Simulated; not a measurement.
# O6Ga2Co2, PBEsol: a self-consistent calculation at fixed positions

Program: an electronic-structure code (development build), plane waves with its own PAW datasets. The cell is a known structure type with other elements put in, at an estimated volume. It was generated, and needn't be a real material.

## Input

Lengths are in Å, energies in eV and positions fractional. Keys for the starting density, mixing and convergence are left out.

```yaml
crystal:
  lattice:
    - [1.537161, 2.662438, 0.0]
    - [-1.537161, 2.662438, 0.0]
    - [0.0, 0.0, 11.181804]
  atoms:
    - { symbol: O, position: [0.3333, 0.3334, 0.0861] }
    - { symbol: O, position: [0.6666, 0.6667, 0.5861] }
    - { symbol: O, position: [0.3333, 0.3334, 0.4139] }
    - { symbol: O, position: [0.6667, 0.6667, 0.9139] }
    - { symbol: O, position: [0.0, 0.0, 0.25] }
    - { symbol: O, position: [0.0, 0.0, 0.75] }
    - { symbol: Ga, position: [0.3333, 0.3334, 0.25] }
    - { symbol: Ga, position: [0.6666, 0.6667, 0.75] }
    - { symbol: Co, position: [0.0, 0.0, 0.0] }
    - { symbol: Co, position: [0.0, 0.0, 0.5] }
kpoints:
  mp_grid: { grid: [7, 7, 2], shift: [0.0, 0.0, 0.0] }
magnetization:
  spin_polarized: false
scf:
  occupations: { method: fermi_dirac }
  lower_state_search: "off"
hamiltonian:
  pseudopotentials: { kind: paw }
  xc: pbesol
basis:
  ecutwfc: 420
```

## Result

- Free energy: -21034.3980 eV per cell, -2103.4398 eV per atom (its zero depends on the PAW datasets)
- Energy extrapolated to zero smearing: -21034.3900 eV per cell
- Valence electrons: 96
- k-points at the start of the run: 50
- Spin: not polarised

Electrons near each atom are the smooth valence density's integral over a sphere (radii in Å: O 0.95, Ga 1.40, Co 1.39). The spheres may overlap, only waves up to 11 Å⁻¹ are summed, and the values aren't ionic charges.

| Atom | Electrons |
|---|---|
| O 1 | 5.69 |
| O 2 | 5.69 |
| O 3 | 5.69 |
| O 4 | 5.69 |
| O 5 | 5.93 |
| O 6 | 5.93 |
| Ga 7 | 14.47 |
| Ga 8 | 14.47 |
| Co 9 | 17.06 |
| Co 10 | 17.06 |

Long-wave Fourier components of the smooth valence density, as its integral over the cell times exp(-iG·r), in electrons:

| h k l | d, Å | Re | Im |
|---|---|---|---|
| 0 0 2 | 5.591 | 7.21 | 0.00 |
| 0 0 4 | 2.796 | 40.4 | 0.00 |
| 0 1 0 | 2.662 | 15.3 | 0.01 |
| 1 0 0 | 2.662 | 15.3 | 0.00 |
| 1 1 0 | 2.662 | 15.3 | 0.00 |
| 0 1 1 | 2.590 | -21.6 | 0.01 |
| 0 1 -1 | 2.590 | 21.6 | -0.01 |
| 1 0 1 | 2.590 | -21.6 | 0.00 |
| 1 0 -1 | 2.590 | 21.6 | 0.01 |
| 1 1 1 | 2.590 | 21.6 | 0.00 |
| 1 1 -1 | 2.590 | -21.6 | 0.00 |
| 0 1 2 | 2.404 | 18.8 | 0.00 |
| 0 1 -2 | 2.404 | 18.8 | 0.00 |
| 1 0 2 | 2.404 | 18.8 | 0.00 |

This state isn't known to be the ground state.
